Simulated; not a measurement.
# CsCd, PBEsol: a self-consistent calculation at fixed positions

Program: an electronic-structure code (development build), plane waves with its own PAW datasets. The cell is a known structure type with other elements put in, at an estimated volume. It was generated, and needn't be a real material.

## Input

Lengths are in Å, energies in eV and positions fractional. Keys for the starting density, mixing and convergence are left out.

```yaml
crystal:
  lattice:
    - [3.943728, 0.0, 0.0]
    - [0.0, 3.943728, 0.0]
    - [0.0, 0.0, 3.943728]
  atoms:
    - { symbol: Cs, position: [0.0, 0.0, 0.0] }
    - { symbol: Cd, position: [0.5, 0.5, 0.5] }
kpoints:
  mp_grid: { grid: [5, 5, 5], shift: [0.0, 0.0, 0.0] }
magnetization:
  spin_polarized: false
scf:
  occupations: { method: fermi_dirac }
  lower_state_search: "off"
hamiltonian:
  pseudopotentials: { kind: paw }
  xc: pbesol
basis:
  ecutwfc: 420
```

## Result

- Free energy: -13769.1440 eV per cell, -6884.5720 eV per atom (its zero depends on the PAW datasets)
- Energy extrapolated to zero smearing: -13769.1161 eV per cell
- Valence electrons: 29
- k-points at the start of the run: 10
- Spin: not polarised

Electrons near each atom are the smooth valence density's integral over a sphere (radii in Å: Cs 1.40, Cd 1.40). The spheres may overlap, only waves up to 11 Å⁻¹ are summed, and the values aren't ionic charges.

| Atom | Electrons |
|---|---|
| Cs 1 | 6.74 |
| Cd 2 | 18.77 |

Long-wave Fourier components of the smooth valence density, as its integral over the cell times exp(-iG·r), in electrons:

| h k l | d, Å | Re | Im |
|---|---|---|---|
| 0 0 1 | 3.944 | -11.1 | 0.00 |
| 0 1 0 | 3.944 | -11.1 | 0.00 |
| 1 0 0 | 3.944 | -11.1 | 0.00 |
| 0 1 1 | 2.789 | 15.3 | 0.00 |
| 0 1 -1 | 2.789 | 15.3 | 0.00 |
| 1 0 1 | 2.789 | 15.3 | 0.00 |
| 1 0 -1 | 2.789 | 15.3 | 0.00 |
| 1 1 0 | 2.789 | 15.3 | 0.00 |
| 1 -1 0 | 2.789 | 15.3 | 0.00 |
| 1 1 1 | 2.277 | -9.32 | 0.00 |
| 1 1 -1 | 2.277 | -9.32 | 0.00 |
| 1 -1 1 | 2.277 | -9.32 | 0.00 |
| 1 -1 -1 | 2.277 | -9.32 | 0.00 |
| 0 0 2 | 1.972 | 9.59 | 0.00 |

This state isn't known to be the ground state.
